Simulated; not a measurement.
# Hg2BrCl7PdRb2, r2SCAN: a self-consistent calculation at fixed positions

Program: an electronic-structure code (development build), plane waves with its own PAW datasets. The cell is a crystal's, with a point defect. It was generated, and needn't be a real material.

## Input

Lengths are in Å, energies in eV and positions fractional. Keys for the starting density, mixing and convergence are left out.

```yaml
crystal:
  lattice:
    - [5.76993, 3.293939, -0.175704]
    - [5.868568, -3.459543, -0.051012]
    - [3.595879, 0.120469, -9.63874]
  atoms:
    - { symbol: Hg, position: [0.110898, 0.145844, 0.608002] }
    - { symbol: Hg, position: [0.833048, 0.856414, 0.414415] }
    - { symbol: Br, position: [0.90574, 0.924159, 0.685694] }
    - { symbol: Cl, position: [0.069904, 0.090039, 0.303981] }
    - { symbol: Cl, position: [0.874283, 0.384918, 0.879998] }
    - { symbol: Cl, position: [0.629489, 0.11995, 0.122869] }
    - { symbol: Cl, position: [0.082827, 0.636184, 0.135225] }
    - { symbol: Cl, position: [0.379279, 0.894091, 0.855778] }
    - { symbol: Pd, position: [0.014328, 0.982747, 0.990171] }
    - { symbol: Rb, position: [0.383941, 0.358939, 0.836925] }
    - { symbol: Rb, position: [0.62895, 0.606824, 0.176695] }
    - { symbol: Cl, position: [0.330387, 0.382322, 0.494227] }
    - { symbol: Cl, position: [0.650736, 0.678792, 0.495783] }
kpoints:
  mp_grid: { grid: [3, 3, 2], shift: [0.5, 0.5, 0.0] }
magnetization:
  spin_polarized: false
scf:
  occupations: { method: cold, width: 0.0734 }
  lower_state_search: "off"
hamiltonian:
  pseudopotentials: { kind: paw }
  xc: r2scan
basis:
  ecutwfc: 500
```

## Result

- Free energy: -51588.5072 eV per cell, -3968.3467 eV per atom (its zero depends on the PAW datasets)
- Energy extrapolated to zero smearing: -51588.5072 eV per cell
- Valence electrons: 132
- k-points at the start of the run: 10
- Spin: not polarised

Electrons near each atom are the smooth valence density's integral over a sphere (radii in Å: Hg 1.40, Br 1.40, Cl 1.28, Pd 1.40, Rb 1.40). The spheres may overlap, only waves up to 11 Å⁻¹ are summed, and the values aren't ionic charges.

| Atom | Electrons |
|---|---|
| Hg 1 | 18.54 |
| Hg 2 | 18.92 |
| Br 3 | 6.20 |
| Cl 4 | 6.15 |
| Cl 5 | 6.21 |
| Cl 6 | 6.25 |
| Cl 7 | 6.26 |
| Cl 8 | 6.30 |
| Pd 9 | 17.41 |
| Rb 10 | 7.46 |
| Rb 11 | 7.46 |
| Cl 12 | 6.17 |
| Cl 13 | 6.73 |

Long-wave Fourier components of the smooth valence density, as its integral over the cell times exp(-iG·r), in electrons:

| h k l | d, Å | Re | Im |
|---|---|---|---|
| 0 0 1 | 9.562 | -5.82 | 2.29 |
| 0 1 0 | 5.831 | 30.7 | 1.28 |
| 1 1 1 | 5.692 | 37.1 | 2.32 |
| 1 0 0 | 5.625 | 31.9 | 4.45 |
| 1 1 0 | 5.409 | 8.10 | -0.51 |
| 1 0 1 | 5.402 | 15.4 | -1.46 |
| 0 1 1 | 5.394 | 15.6 | 1.78 |
| 0 0 2 | 4.781 | 20.7 | 1.18 |
| 0 1 -1 | 4.646 | -20.1 | -5.02 |
| 1 1 2 | 4.498 | -8.30 | 2.72 |
| 1 0 -1 | 4.436 | -20.1 | -6.08 |
| 1 0 2 | 4.123 | 3.38 | -1.43 |
| 1 1 -1 | 4.104 | 6.30 | -2.32 |
| 0 1 2 | 4.042 | 0.41 | 5.16 |

This state isn't known to be the ground state.
